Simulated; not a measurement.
# Mg8Dy4, PBE: a self-consistent calculation at fixed positions

Program: an electronic-structure code (development build), plane waves with its own PAW datasets. The cell is strained, with displaced atoms. It was generated, and needn't be a real material.

## Input

Lengths are in Å, energies in eV and positions fractional. Keys for the starting density, mixing and convergence are left out.

```yaml
crystal:
  lattice:
    - [2.970147, 5.219506, -0.01127]
    - [-2.963054, 5.215411, -0.05454]
    - [0.070152, -0.0616, 9.746334]
  atoms:
    - { symbol: Mg, position: [0.827126, 0.813409, 0.239531] }
    - { symbol: Mg, position: [0.179178, 0.646296, 0.764227] }
    - { symbol: Mg, position: [0.33816, 0.831341, 0.261078] }
    - { symbol: Mg, position: [0.185808, 0.170532, 0.738549] }
    - { symbol: Mg, position: [0.819274, 0.365848, 0.268272] }
    - { symbol: Mg, position: [0.665879, 0.193902, 0.752052] }
    - { symbol: Mg, position: [0.991156, 0.034518, 0.026192] }
    - { symbol: Mg, position: [0.970035, 0.003156, 0.493983] }
    - { symbol: Dy, position: [0.332403, 0.354324, 0.049222] }
    - { symbol: Dy, position: [0.647084, 0.675474, 0.56479] }
    - { symbol: Dy, position: [0.370547, 0.320804, 0.455196] }
    - { symbol: Dy, position: [0.704814, 0.627801, 0.931824] }
kpoints:
  mp_grid: { grid: [4, 4, 2], shift: [0.5, 0.5, 0.0] }
magnetization:
  spin_polarized: false
scf:
  occupations: { method: fermi_dirac }
  lower_state_search: "off"
hamiltonian:
  pseudopotentials: { kind: paw }
  xc: pbe
basis:
  ecutwfc: 420
```

## Result

- Free energy: -57798.4508 eV per cell, -4816.5376 eV per atom (its zero depends on the PAW datasets)
- Energy extrapolated to zero smearing: -57796.8463 eV per cell
- Valence electrons: 160
- k-points at the start of the run: 16
- Spin: not polarised

Electrons near each atom are the smooth valence density's integral over a sphere (radii in Å: Mg 1.40, Dy 1.40). The spheres may overlap, only waves up to 11 Å⁻¹ are summed, and the values aren't ionic charges.

| Atom | Electrons |
|---|---|
| Mg 1 | 8.99 |
| Mg 2 | 9.00 |
| Mg 3 | 8.98 |
| Mg 4 | 8.99 |
| Mg 5 | 9.02 |
| Mg 6 | 9.02 |
| Mg 7 | 8.96 |
| Mg 8 | 8.98 |
| Dy 9 | 17.85 |
| Dy 10 | 17.87 |
| Dy 11 | 17.87 |
| Dy 12 | 17.88 |

Long-wave Fourier components of the smooth valence density, as its integral over the cell times exp(-iG·r), in electrons:

| h k l | d, Å | Re | Im |
|---|---|---|---|
| 0 0 1 | 9.745 | -1.29 | 2.46 |
| 1 1 0 | 5.217 | -4.73 | 0.28 |
| 1 0 0 | 5.161 | -11.3 | 4.71 |
| 0 1 0 | 5.154 | -15.6 | -3.22 |
| 0 0 2 | 4.872 | 15.0 | 0.13 |
| 1 1 -1 | 4.624 | -5.49 | 2.92 |
| 0 1 -1 | 4.592 | -5.46 | 3.49 |
| 1 1 1 | 4.575 | 2.56 | -1.75 |
| 1 0 1 | 4.573 | 5.20 | -3.15 |
| 1 0 -1 | 4.549 | 10.8 | 1.40 |
| 0 1 1 | 4.521 | -7.70 | -4.92 |
| 1 1 -2 | 3.584 | -9.47 | 5.01 |
| 0 1 -2 | 3.575 | -12.3 | -1.31 |
| 1 0 2 | 3.554 | -15.9 | -0.15 |

This state isn't known to be the ground state.
